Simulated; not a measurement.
# O6Ba2B2Ca, PBE: a self-consistent calculation at fixed positions

Program: an electronic-structure code (development build), plane waves with its own PAW datasets. The cell is a slab in vacuum. It was generated, and needn't be a real material.

## Input

Lengths are in Å, energies in eV and positions fractional. Keys for the starting density, mixing and convergence are left out.

```yaml
crystal:
  lattice:
    - [5.240723, 0.0, 0.0]
    - [-2.837553, -6.00789, 0.0]
    - [0.0, 0.0, 15.389068]
  atoms:
    - { symbol: O, position: [0.802218, 0.754469, 0.071306] }
    - { symbol: O, position: [0.464031, 0.077491, 0.157531] }
    - { symbol: Ba, position: [0.02602, 0.176444, 0.186858] }
    - { symbol: Ba, position: [0.280264, 0.656195, 0.047381] }
    - { symbol: O, position: [0.519315, 0.576652, 0.193766] }
    - { symbol: O, position: [0.364893, 0.248577, 0.034596] }
    - { symbol: O, position: [0.789036, 0.241126, 0.044616] }
    - { symbol: O, position: [0.947899, 0.577168, 0.201212] }
    - { symbol: B, position: [0.732154, 0.631011, 0.148992] }
    - { symbol: B, position: [0.513904, 0.185496, 0.077784] }
    - { symbol: Ca, position: [0.305797, 0.766938, 0.261467] }
kpoints:
  mp_grid: { grid: [4, 3, 1], shift: [0.0, 0.0, 0.0] }
magnetization:
  spin_polarized: false
scf:
  occupations: { method: fermi_dirac }
  lower_state_search: "off"
hamiltonian:
  pseudopotentials: { kind: paw }
  xc: pbe
basis:
  ecutwfc: 420
```

## Result

- Free energy: -17441.7441 eV per cell, -1585.6131 eV per atom (its zero depends on the PAW datasets)
- Energy extrapolated to zero smearing: -17441.6977 eV per cell
- Valence electrons: 72
- k-points at the start of the run: 7
- Spin: not polarised

Electrons near each atom are the smooth valence density's integral over a sphere (radii in Å: O 0.95, Ba 1.40, B 1.15, Ca 1.40). The spheres may overlap, only waves up to 11 Å⁻¹ are summed, and the values aren't ionic charges.

| Atom | Electrons |
|---|---|
| O 1 | 5.78 |
| O 2 | 5.83 |
| Ba 3 | 7.38 |
| Ba 4 | 7.37 |
| O 5 | 6.01 |
| O 6 | 5.91 |
| O 7 | 5.72 |
| O 8 | 5.76 |
| B 9 | 5.44 |
| B 10 | 5.92 |
| Ca 11 | 8.77 |

Long-wave Fourier components of the smooth valence density, as the integral over the cell of the density times exp(-iG·r), in electrons:

| h k l | d, Å | Re | Im |
|---|---|---|---|
| 0 0 1 | 15.389 | 40.7 | -46.6 |
| 0 0 2 | 7.694 | -4.51 | -36.7 |
| 0 1 0 | 6.008 | -5.14 | 3.88 |
| 0 1 1 | 5.596 | 4.14 | -0.58 |
| 0 1 -1 | 5.596 | -9.29 | -7.54 |
| 0 0 3 | 5.130 | -7.59 | -5.61 |
| 1 -1 0 | 4.866 | -6.04 | -1.15 |
| 1 0 0 | 4.739 | -5.88 | -4.10 |
| 0 1 2 | 4.735 | -0.61 | -8.20 |
| 0 1 -2 | 4.735 | 3.78 | -11.9 |
| 1 -1 1 | 4.639 | -0.27 | 2.65 |
| 1 -1 -1 | 4.639 | 0.25 | -7.27 |
| 1 0 1 | 4.529 | -7.98 | 4.47 |
| 1 0 -1 | 4.529 | -0.43 | -1.05 |

This state isn't known to be the ground state.
